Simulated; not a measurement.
# Mn2Sn2, PBE: a self-consistent calculation at fixed positions

Program: an electronic-structure code (development build), plane waves with its own PAW datasets. The cell is a known structure type with other elements put in, then strained and with its atoms displaced. It was generated, and needn't be a real material.

## Input

Lengths are in Å, energies in eV and positions fractional. Keys for the starting density, mixing and convergence are left out.

```yaml
crystal:
  lattice:
    - [4.271836, -0.149446, -0.02674]
    - [-0.149446, 4.383137, -0.000544]
    - [-0.024222, -0.000493, 3.990978]
  atoms:
    - { symbol: Mn, position: [0.509712, 0.505467, 0.957661] }
    - { symbol: Sn, position: [0.024543, 0.507572, 0.484599] }
    - { symbol: Sn, position: [0.476891, 0.024051, 0.539934] }
    - { symbol: Mn, position: [0.020079, 0.009698, 0.981483] }
kpoints:
  mp_grid: { grid: [4, 4, 5], shift: [0.0, 0.0, 0.0] }
magnetization:
  spin_polarized: false
scf:
  occupations: { method: fermi_dirac }
  lower_state_search: "off"
hamiltonian:
  pseudopotentials: { kind: paw }
  xc: pbe
basis:
  ecutwfc: 420
```

## Result

- Free energy: -19842.9712 eV per cell, -4960.7428 eV per atom (its zero depends on the PAW datasets)
- Energy extrapolated to zero smearing: -19842.8027 eV per cell
- Valence electrons: 58
- k-points at the start of the run: 42
- Spin: not polarised

Electrons near each atom are the smooth valence density's integral over a sphere (radii in Å: Mn 1.40, Sn 1.40). The spheres may overlap, only waves up to 11 Å⁻¹ are summed, and the values aren't ionic charges.

| Atom | Electrons |
|---|---|
| Mn 1 | 14.28 |
| Sn 2 | 12.30 |
| Sn 3 | 12.36 |
| Mn 4 | 14.27 |

Long-wave Fourier components of the smooth valence density, as its integral over the cell times exp(-iG·r), in electrons:

| h k l | d, Å | Re | Im |
|---|---|---|---|
| 0 1 0 | 4.375 | -0.12 | -1.42 |
| 1 0 0 | 4.264 | -0.10 | -3.92 |
| 0 0 1 | 3.991 | 3.97 | 6.13 |
| 1 -1 0 | 3.165 | 4.87 | -2.59 |
| 1 1 0 | 2.954 | 4.44 | -1.24 |
| 0 1 -1 | 2.950 | 0.26 | -0.72 |
| 0 1 1 | 2.947 | 0.91 | 1.71 |
| 1 0 -1 | 2.932 | -0.13 | 5.90 |
| 1 0 1 | 2.896 | 0.20 | -2.62 |
| 1 -1 -1 | 2.490 | 30.1 | -2.17 |
| 1 -1 1 | 2.470 | 31.3 | 2.89 |
| 1 1 -1 | 2.385 | 29.0 | -6.12 |
| 1 1 1 | 2.364 | 29.8 | -1.39 |
| 0 2 0 | 2.188 | 27.7 | -3.85 |

This state isn't known to be the ground state.
